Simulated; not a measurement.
# Mg2Se2O6, PBEsol: a self-consistent calculation at fixed positions

Program: an electronic-structure code (development build), plane waves with its own PAW datasets. The cell is a known structure type with other elements put in, at an estimated volume, with no exact symmetry. It was generated, and needn't be a real material.

## Input

Lengths are in Å, energies in eV and positions fractional. Keys for the starting density, mixing and convergence are left out.

```yaml
crystal:
  lattice:
    - [5.254221, 0.02271553, -0.01156093]
    - [-2.60743845, 4.52094071, -0.01409674]
    - [-2.63303423, 1.47462528, 5.6587167]
  atoms:
    - { symbol: Mg, position: [0.988812, 0.006974, 0.987382] }
    - { symbol: Mg, position: [0.506263, 0.491923, 0.505812] }
    - { symbol: Se, position: [0.24065, 0.734928, 0.752875] }
    - { symbol: Se, position: [0.741764, 0.252484, 0.240273] }
    - { symbol: O, position: [0.512008, 0.759281, 0.734701] }
    - { symbol: O, position: [0.266382, 0.044199, 0.737765] }
    - { symbol: O, position: [0.969489, 0.470878, 0.755749] }
    - { symbol: O, position: [0.464293, 0.266292, 0.245327] }
    - { symbol: O, position: [0.743719, 0.969194, 0.264058] }
    - { symbol: O, position: [0.016603, 0.516501, 0.255519] }
kpoints:
  mp_grid: { grid: [4, 4, 3], shift: [0.5, 0.5, 0.5] }
magnetization:
  spin_polarized: false
scf:
  occupations: { method: fermi_dirac }
  lower_state_search: "off"
hamiltonian:
  pseudopotentials: { kind: paw }
  xc: pbesol
basis:
  ecutwfc: 420
```

## Result

- Free energy: -18018.0401 eV per cell, -1801.8040 eV per atom (its zero depends on the PAW datasets)
- Energy extrapolated to zero smearing: -18017.9579 eV per cell
- Valence electrons: 88
- k-points at the start of the run: 24
- Spin: not polarised

Electrons near each atom are the smooth valence density's integral over a sphere (radii in Å: Mg 1.40, Se 1.40, O 0.95). The spheres may overlap, only waves up to 11 Å⁻¹ are summed, and the values aren't ionic charges.

| Atom | Electrons |
|---|---|
| Mg 1 | 8.66 |
| Mg 2 | 8.80 |
| Se 3 | 20.56 |
| Se 4 | 20.46 |
| O 5 | 6.22 |
| O 6 | 5.98 |
| O 7 | 6.25 |
| O 8 | 6.00 |
| O 9 | 6.18 |
| O 10 | 6.20 |

Long-wave Fourier components of the smooth valence density, as the integral over the cell of the density times exp(-iG·r), in electrons:

| h k l | d, Å | Re | Im |
|---|---|---|---|
| 0 0 1 | 5.659 | -0.07 | 0.99 |
| 1 0 0 | 4.397 | -0.82 | 0.56 |
| 0 1 0 | 4.388 | -1.91 | -1.67 |
| 1 -1 -1 | 4.375 | -0.13 | 1.50 |
| 1 0 -1 | 4.033 | -15.9 | -0.49 |
| 1 -1 0 | 3.997 | -16.0 | -0.02 |
| 0 1 1 | 3.983 | -16.2 | -0.99 |
| 0 1 -1 | 3.112 | 40.5 | -1.22 |
| 1 -1 -2 | 3.096 | 42.6 | -0.47 |
| 1 0 1 | 3.095 | 42.2 | 1.70 |
| 0 0 2 | 2.830 | -32.0 | -0.66 |
| 1 0 -2 | 2.735 | -0.01 | -2.29 |
| 1 -1 1 | 2.717 | -2.10 | 0.34 |
| 0 1 2 | 2.706 | -0.07 | 1.07 |

This state isn't known to be the ground state.
